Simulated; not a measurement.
# Hg2In4S8, a composed functional: a self-consistent calculation at fixed positions

Program: an electronic-structure code (development build), plane waves with its own PAW datasets. The cell is strained, with displaced atoms. It was generated, and needn't be a real material.

## Input

Lengths are in Å, energies in eV and positions fractional. Keys for the starting density, mixing and convergence are left out.

```yaml
crystal:
  lattice:
    - [0.020906, 5.517386, 5.315464]
    - [5.142755, 0.244969, 5.091401]
    - [5.343862, 5.494431, 0.043862]
  atoms:
    - { symbol: Hg, position: [0.002557, 0.001667, 0.998146] }
    - { symbol: Hg, position: [0.246768, 0.254274, 0.251625] }
    - { symbol: In, position: [0.62071, 0.623446, 0.62794] }
    - { symbol: In, position: [0.127736, 0.634461, 0.618296] }
    - { symbol: In, position: [0.62164, 0.620629, 0.125773] }
    - { symbol: In, position: [0.620049, 0.12838, 0.622015] }
    - { symbol: S, position: [0.381744, 0.394594, 0.373682] }
    - { symbol: S, position: [0.410044, 0.861532, 0.86695] }
    - { symbol: S, position: [0.388616, 0.391796, 0.840435] }
    - { symbol: S, position: [0.856563, 0.435876, 0.855543] }
    - { symbol: S, position: [0.82836, 0.390985, 0.394061] }
    - { symbol: S, position: [0.863945, 0.865739, 0.855394] }
    - { symbol: S, position: [0.384359, 0.836752, 0.370043] }
    - { symbol: S, position: [0.857615, 0.863964, 0.418135] }
kpoints:
  mp_grid: { grid: [3, 3, 3], shift: [0.0, 0.0, 0.5] }
magnetization:
  spin_polarized: false
scf:
  occupations: { method: fermi_dirac, width: 0.0403 }
  lower_state_search: "off"
hamiltonian:
  pseudopotentials: { kind: paw }
  xc: { exchange: { slater: 0.2, rpw86: 0.8 }, correlation: pbe }
basis:
  ecutwfc: 420
```

## Result

- Free energy: -57223.4816 eV per cell, -4087.3915 eV per atom (its zero depends on the PAW datasets)
- Energy extrapolated to zero smearing: -57223.4816 eV per cell
- Valence electrons: 140
- k-points at the start of the run: 14
- Spin: not polarised

Electrons near each atom are the smooth valence density's integral over a sphere (radii in Å: Hg 1.40, In 1.40, S 1.32). The spheres may overlap, only waves up to 11 Å⁻¹ are summed, and the values aren't ionic charges.

| Atom | Electrons |
|---|---|
| Hg 1 | 18.58 |
| Hg 2 | 18.65 |
| In 3 | 11.69 |
| In 4 | 11.70 |
| In 5 | 11.75 |
| In 6 | 11.70 |
| S 7 | 5.50 |
| S 8 | 5.49 |
| S 9 | 5.49 |
| S 10 | 5.53 |
| S 11 | 5.49 |
| S 12 | 5.46 |
| S 13 | 5.55 |
| S 14 | 5.48 |

Long-wave Fourier components of the smooth valence density, as the integral over the cell of the density times exp(-iG·r), in electrons:

| h k l | d, Å | Re | Im |
|---|---|---|---|
| 1 1 1 | 6.188 | -1.15 | -2.19 |
| 1 0 0 | 6.165 | -1.99 | 0.41 |
| 0 0 1 | 6.127 | -1.57 | 0.92 |
| 0 1 0 | 5.821 | -2.21 | 2.00 |
| 1 0 1 | 5.374 | -1.64 | -0.22 |
| 0 1 1 | 5.227 | -0.73 | 0.85 |
| 1 1 0 | 5.174 | 1.70 | -0.21 |
| 1 1 2 | 3.831 | 29.8 | -0.17 |
| 2 1 1 | 3.828 | 29.9 | 0.44 |
| 1 0 -1 | 3.745 | 29.9 | -0.61 |
| 1 -1 0 | 3.669 | 29.6 | -0.54 |
| 0 1 -1 | 3.635 | 29.3 | -0.72 |
| 1 2 1 | 3.612 | 29.4 | -1.82 |
| 2 1 2 | 3.298 | 24.6 | -24.5 |

This state isn't known to be the ground state.
